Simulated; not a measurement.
# TaMn3Ba4Ge4, LDA: a self-consistent calculation at fixed positions

Program: an electronic-structure code (development build), plane waves with its own PAW datasets. The cell is a crystal's, with a point defect. It was generated, and needn't be a real material.

## Input

Lengths are in Å, energies in eV and positions fractional. Keys for the starting density, mixing and convergence are left out.

```yaml
crystal:
  lattice:
    - [9.490521, 0.158767, 0.104511]
    - [0.079384, 4.67206, 0.053484]
    - [4.83723, 0.173515, 8.195621]
  atoms:
    - { symbol: Ta, position: [0.992304, 0.964245, 0.003732] }
    - { symbol: Mn, position: [0.521564, 0.986572, 0.980197] }
    - { symbol: Mn, position: [0.244151, 0.511474, 0.003568] }
    - { symbol: Mn, position: [0.74088, 0.516381, 0.012069] }
    - { symbol: Ba, position: [0.412117, 0.983433, 0.674454] }
    - { symbol: Ba, position: [0.898461, 0.970045, 0.693279] }
    - { symbol: Ba, position: [0.334687, 0.510514, 0.328945] }
    - { symbol: Ba, position: [0.850346, 0.473524, 0.340001] }
    - { symbol: Ge, position: [0.178749, 0.974113, 0.177834] }
    - { symbol: Ge, position: [0.648512, 0.036486, 0.202571] }
    - { symbol: Ge, position: [0.08383, 0.478041, 0.827234] }
    - { symbol: Ge, position: [0.598792, 0.500087, 0.820047] }
kpoints:
  mp_grid: { grid: [3, 4, 3], shift: [0.0, 0.0, 0.5] }
magnetization:
  spin_polarized: false
scf:
  occupations: { method: fermi_dirac, width: 0.1476 }
  lower_state_search: "off"
hamiltonian:
  pseudopotentials: { kind: paw }
  xc: lda
basis:
  ecutwfc: 420
```

## Result

- Free energy: -61184.1139 eV per cell, -5098.6762 eV per atom (its zero depends on the PAW datasets)
- Energy extrapolated to zero smearing: -61183.3495 eV per cell
- Valence electrons: 154
- k-points at the start of the run: 19
- Spin: not polarised

Electrons near each atom are the smooth valence density's integral over a sphere (radii in Å: Ta 1.40, Mn 1.40, Ba 1.40, Ge 1.40). The spheres may overlap, only waves up to 11 Å⁻¹ are summed, and the values aren't ionic charges.

| Atom | Electrons |
|---|---|
| Ta 1 | 10.90 |
| Mn 2 | 14.09 |
| Mn 3 | 14.09 |
| Mn 4 | 14.09 |
| Ba 5 | 7.34 |
| Ba 6 | 7.38 |
| Ba 7 | 7.36 |
| Ba 8 | 7.35 |
| Ge 9 | 12.82 |
| Ge 10 | 12.81 |
| Ge 11 | 12.93 |
| Ge 12 | 12.84 |

Long-wave Fourier components of the smooth valence density, as its integral over the cell times exp(-iG·r), in electrons:

| h k l | d, Å | Re | Im |
|---|---|---|---|
| 1 0 1 | 8.274 | -3.84 | 0.90 |
| 0 0 1 | 8.140 | 60.6 | 0.09 |
| 1 0 0 | 8.119 | -3.84 | 2.38 |
| 1 0 2 | 4.755 | -3.23 | -1.33 |
| 2 0 1 | 4.742 | -3.30 | -2.62 |
| 0 1 0 | 4.669 | -3.74 | 4.26 |
| 1 0 -1 | 4.667 | -0.15 | 0.05 |
| 1 1 1 | 4.139 | -0.51 | -3.38 |
| 2 0 2 | 4.137 | -0.25 | 23.9 |
| 0 1 1 | 4.090 | -5.79 | -15.3 |
| 1 1 0 | 4.078 | -3.15 | 2.15 |
| 0 0 2 | 4.070 | 1.93 | 4.49 |
| 2 0 0 | 4.059 | -5.20 | -25.3 |
| 1 -1 0 | 4.018 | -9.17 | -0.88 |

This state isn't known to be the ground state.
